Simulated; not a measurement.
# Cd2Se2, a composed functional: a self-consistent calculation at fixed positions

Program: an electronic-structure code (development build), plane waves with its own PAW datasets. The cell matches entry 9011664 of the Crystallography Open Database, at 0.992 times its volume per atom.

## Input

Lengths are in Å, energies in eV and positions fractional. Keys for the starting density, mixing and convergence are left out.

```yaml
crystal:
  lattice:
    - [4.287229, 0.0, 0.0]
    - [-2.1436145, 3.71284903, 0.0]
    - [0.0, 0.0, 6.9968056]
  atoms:
    - { symbol: Cd, position: [0.66667, 0.33333, 0.0] }
    - { symbol: Cd, position: [0.33334, 0.66667, 0.5] }
    - { symbol: Se, position: [0.66667, 0.33333, 0.375] }
    - { symbol: Se, position: [0.33334, 0.66667, 0.875] }
kpoints:
  mp_grid: { grid: [3, 3, 2], shift: [0, 0, 0] }
magnetization:
  spin_polarized: false
scf:
  occupations: { method: fermi_dirac }
hamiltonian:
  pseudopotentials: { kind: paw }
  xc:
    exchange: pbe
    correlation: pbe
    exx: [{ coeff: 0.326, omega: 0.455 }, { coeff: 0.068 }]
basis:
  ecutwfc: 420
```

## Result

The hybrid ran on the mesh above. Its free energy and density were then corrected to a 5×5×3 mesh, by adding the change that a PBE run showed between the two meshes.

- Free energy: -27462.8033 eV per cell, -6865.7008 eV per atom (its zero depends on the PAW datasets)
- Valence electrons: 72
- k-points at the start of the run: 6
- Spin: not polarised

Electrons near each atom are the smooth valence density's integral over a sphere (radii in Å: Cd 1.40, Se 1.40). The spheres may overlap, only waves up to 11 Å⁻¹ are summed, and the values aren't ionic charges.

| Atom | Electrons |
|---|---|
| Cd 1 | 18.76 |
| Cd 2 | 18.76 |
| Se 3 | 15.15 |
| Se 4 | 15.15 |

Long-wave Fourier components of the smooth valence density, as its integral over the cell times exp(-iG·r), in electrons:

| h k l | d, Å | Re | Im |
|---|---|---|---|
| 1 0 0 | 3.713 | -27.5 | 0.00 |
| 1 -1 0 | 3.713 | -27.5 | 0.00 |
| 0 1 0 | 3.713 | -27.5 | 0.00 |
| 0 0 2 | 3.498 | 29.4 | 24.0 |
| 1 0 1 | 3.280 | 14.1 | 10.5 |
| 1 0 -1 | 3.280 | -14.1 | 10.5 |
| 1 -1 1 | 3.280 | -14.1 | -10.5 |
| 1 -1 -1 | 3.280 | 14.1 | -10.5 |
| 0 1 1 | 3.280 | -14.1 | -10.5 |
| 0 1 -1 | 3.280 | 14.1 | -10.5 |
| 0 1 2 | 2.546 | -11.9 | -9.64 |
| 0 1 -2 | 2.546 | -11.9 | 9.64 |
| 1 0 2 | 2.546 | -11.9 | -9.64 |
| 1 0 -2 | 2.546 | -11.9 | 9.64 |

This state isn't known to be the ground state.
